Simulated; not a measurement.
# Si2Fe, ωPBEh: a self-consistent calculation at fixed positions

Program: an electronic-structure code (development build), plane waves with its own PAW datasets. The cell is a known structure type with other elements put in, then strained and with its atoms displaced. It was generated, and needn't be a real material.

## Input

Lengths are in Å, energies in eV and positions fractional. Keys for the starting density, mixing and convergence are left out.

```yaml
crystal:
  lattice:
    - [-0.023047, 3.14522, -0.00671]
    - [3.158473, -0.02293, -0.015434]
    - [1.586653, 1.569336, -3.905825]
  atoms:
    - { symbol: Si, position: [0.398024, 0.334318, 0.280343], spin: 0.0 }
    - { symbol: Si, position: [0.645444, 0.651558, 0.651177], spin: 0.0 }
    - { symbol: Fe, position: [0.02102, 0.026955, 0.089455], spin: 4.0 }
kpoints:
  mp_grid: { grid: [6, 6, 5], shift: [0, 0, 0] }
magnetization:
  spin_polarized: true
scf:
  occupations: { method: fermi_dirac }
hamiltonian:
  pseudopotentials: { kind: paw }
  xc: wpbeh
basis:
  ecutwfc: 420
```

## Result

- Free energy: -5752.0046 eV per cell, -1917.3349 eV per atom (its zero depends on the PAW datasets)
- Energy extrapolated to zero smearing: -5751.9972 eV per cell
- Valence electrons: 24
- k-points at the start of the run: 92
- Spin: collinear
- Total spin moment of the cell: about 2.0 μB

Electrons near each atom are the smooth valence density's integral over a sphere (radii in Å: Si 1.40, Fe 1.40). The spheres may overlap, only waves up to 11 Å⁻¹ are summed, and the values aren't ionic charges. The spin moments are the program's own, from other spheres that don't overlap.

| Atom | Electrons | Spin moment, μB |
|---|---|---|
| Si 1 | 4.03 | -0.03 |
| Si 2 | 3.59 | 0.00 |
| Fe 3 | 16.35 | 2.11 |

Long-wave Fourier components of the smooth valence density, as its integral over the cell times exp(-iG·r), in electrons:

| h k l | d, Å | Re | Im |
|---|---|---|---|
| 0 0 1 | 3.895 | 9.53 | -7.31 |
| 0 1 1 | 2.937 | 7.34 | -7.94 |
| 1 0 1 | 2.921 | 7.99 | -7.33 |
| 0 1 0 | 2.917 | 10.1 | -2.02 |
| 1 0 0 | 2.912 | 9.83 | -1.32 |
| 1 -1 0 | 2.245 | 9.83 | 0.26 |
| 1 1 1 | 2.212 | 6.35 | -6.96 |
| 0 1 2 | 2.015 | 2.19 | -8.04 |
| 1 0 2 | 2.006 | 2.50 | -7.92 |
| 1 0 -1 | 1.998 | 7.53 | 3.48 |
| 0 1 -1 | 1.996 | 7.66 | 3.19 |
| 1 -1 -1 | 1.948 | 6.71 | 4.64 |
| 0 0 2 | 1.947 | 3.48 | -7.26 |
| 1 -1 1 | 1.942 | 7.03 | -4.10 |

This state isn't known to be the ground state.
